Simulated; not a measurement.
# Sb2Na2Ti2O, PBE +U: a self-consistent calculation at fixed positions

Program: an electronic-structure code (development build), plane waves with its own PAW datasets. The cell is strained, with displaced atoms. It was generated, and needn't be a real material.

## Input

Lengths are in Å, energies in eV and positions fractional. Keys for the starting density, mixing and convergence are left out.

```yaml
crystal:
  lattice:
    - [0.078325, 4.127669, 0.060732]
    - [4.104268, 0.078325, -0.016368]
    - [2.123929, 1.981917, -8.43559]
  atoms:
    - { symbol: Sb, position: [0.145138, 0.135228, 0.749991] }
    - { symbol: Sb, position: [0.887585, 0.897314, 0.238722] }
    - { symbol: Na, position: [0.32021, 0.31327, 0.362528] }
    - { symbol: Na, position: [0.697941, 0.687446, 0.623684] }
    - { symbol: Ti, position: [0.473435, 0.998195, 0.99499], spin: 0.05 }
    - { symbol: Ti, position: [0.988186, 0.511816, 0.997301], spin: 0.0 }
    - { symbol: O, position: [0.495794, 0.496811, 0.99812] }
kpoints:
  mp_grid: { grid: [5, 5, 2], shift: [0.0, 0.5, 0.0] }
magnetization:
  spin_polarized: true
scf:
  occupations: { method: fermi_dirac, width: 0.0102 }
hamiltonian:
  pseudopotentials: { kind: paw }
  xc: pbe
  hubbard:
    projectors: all-electron-ortho-atomic
    sites: [{ species: Ti, l: d, u_eff: 3.45 }]
basis:
  ecutwfc: 420
```

## Result

- Free energy: -21507.7477 eV per cell, -3072.5354 eV per atom (its zero depends on the PAW datasets)
- Valence electrons: 78
- Spin: collinear
- Total spin moment of the cell: about 2.1 μB

Electrons near each atom are the smooth valence density's integral over a sphere (radii in Å: Sb 1.40, Na 1.40, Ti 1.40, O 0.95). The spheres may overlap, only waves up to 11 Å⁻¹ are summed, and the values aren't ionic charges. The spin moments are the program's own, from other spheres that don't overlap.

| Atom | Electrons | Spin moment, μB |
|---|---|---|
| Sb 1 | 13.29 | -0.10 |
| Sb 2 | 13.30 | -0.11 |
| Na 3 | 8.31 | -0.01 |
| Na 4 | 8.30 | -0.01 |
| Ti 5 | 11.06 | 0.80 |
| Ti 6 | 11.03 | 0.80 |
| O 7 | 5.77 | -0.06 |

Long-wave Fourier components of the smooth valence density, as its integral over the cell times exp(-iG·r), in electrons:

| h k l | d, Å | Re | Im |
|---|---|---|---|
| 0 0 1 | 8.455 | 17.4 | 0.14 |
| 0 0 2 | 4.227 | -0.43 | -0.70 |
| 1 0 0 | 4.034 | 4.68 | -2.21 |
| 0 1 1 | 3.994 | 4.34 | -0.56 |
| 1 0 1 | 3.980 | 5.22 | -2.16 |
| 0 1 0 | 3.978 | 5.30 | -0.97 |
| 1 0 -1 | 3.376 | -5.30 | -0.12 |
| 0 1 2 | 3.330 | -4.86 | 2.22 |
| 0 1 -1 | 3.303 | -4.15 | 1.65 |
| 1 0 2 | 3.283 | -3.57 | -0.41 |
| 1 1 1 | 2.966 | 20.8 | -4.58 |
| 1 -1 0 | 2.854 | 20.6 | -2.83 |
| 0 0 3 | 2.818 | 26.2 | 2.27 |
| 1 1 0 | 2.811 | -18.4 | -0.54 |

This state isn't known to be the ground state.
